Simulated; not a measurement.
# Cs2Au2S2, PBE: a self-consistent calculation at fixed positions

Program: an electronic-structure code (development build), plane waves with its own PAW datasets. The cell is a known structure type with other elements put in, at an estimated volume. It was generated, and needn't be a real material.

## Input

Lengths are in Å, energies in eV and positions fractional. Keys for the starting density, mixing and convergence are left out.

```yaml
crystal:
  lattice:
    - [3.365539, 4.115802, 0.0]
    - [3.365539, -4.115802, 0.0]
    - [0.0, 0.0, -6.687481]
  atoms:
    - { symbol: Cs, position: [0.3753, 0.6247, 0.75] }
    - { symbol: Cs, position: [0.6247, 0.3753, 0.25] }
    - { symbol: Au, position: [0.0, 0.0, 0.0] }
    - { symbol: Au, position: [0.0, 0.0, 0.5] }
    - { symbol: S, position: [0.8, 0.2, 0.75] }
    - { symbol: S, position: [0.2, 0.8, 0.25] }
kpoints:
  mp_grid: { grid: [4, 4, 3], shift: [0.5, 0.5, 0.5] }
magnetization:
  spin_polarized: false
scf:
  occupations: { method: fermi_dirac }
  lower_state_search: "off"
hamiltonian:
  pseudopotentials: { kind: paw }
  xc: pbe
basis:
  ecutwfc: 420
```

## Result

- Free energy: -39448.8846 eV per cell, -6574.8141 eV per atom (its zero depends on the PAW datasets)
- Energy extrapolated to zero smearing: -39448.8846 eV per cell
- Valence electrons: 68
- k-points at the start of the run: 12
- Spin: not polarised

Electrons near each atom are the smooth valence density's integral over a sphere (radii in Å: Cs 1.40, Au 1.40, S 1.32). The spheres may overlap, only waves up to 11 Å⁻¹ are summed, and the values aren't ionic charges.

| Atom | Electrons |
|---|---|
| Cs 1 | 6.71 |
| Cs 2 | 6.71 |
| Au 3 | 17.92 |
| Au 4 | 17.92 |
| S 5 | 5.43 |
| S 6 | 5.43 |

Long-wave Fourier components of the smooth valence density, as its integral over the cell times exp(-iG·r), in electrons:

| h k l | d, Å | Re | Im |
|---|---|---|---|
| 0 1 0 | 5.211 | 26.5 | 0.00 |
| 1 0 0 | 5.211 | 26.5 | 0.00 |
| 1 -1 0 | 4.116 | 22.6 | 0.00 |
| 0 1 1 | 4.110 | 0.69 | 0.00 |
| 0 1 -1 | 4.110 | -0.69 | 0.00 |
| 1 0 1 | 4.110 | -0.69 | 0.00 |
| 1 0 -1 | 4.110 | 0.69 | 0.00 |
| 1 -1 1 | 3.505 | -11.7 | 0.00 |
| 1 -1 -1 | 3.505 | 11.7 | 0.00 |
| 1 1 0 | 3.365 | 39.0 | 0.00 |
| 0 0 2 | 3.344 | 11.9 | 0.00 |
| 0 1 2 | 2.814 | 24.4 | 0.00 |
| 0 1 -2 | 2.814 | 24.4 | 0.00 |
| 1 0 2 | 2.814 | 24.4 | 0.00 |

This state isn't known to be the ground state.
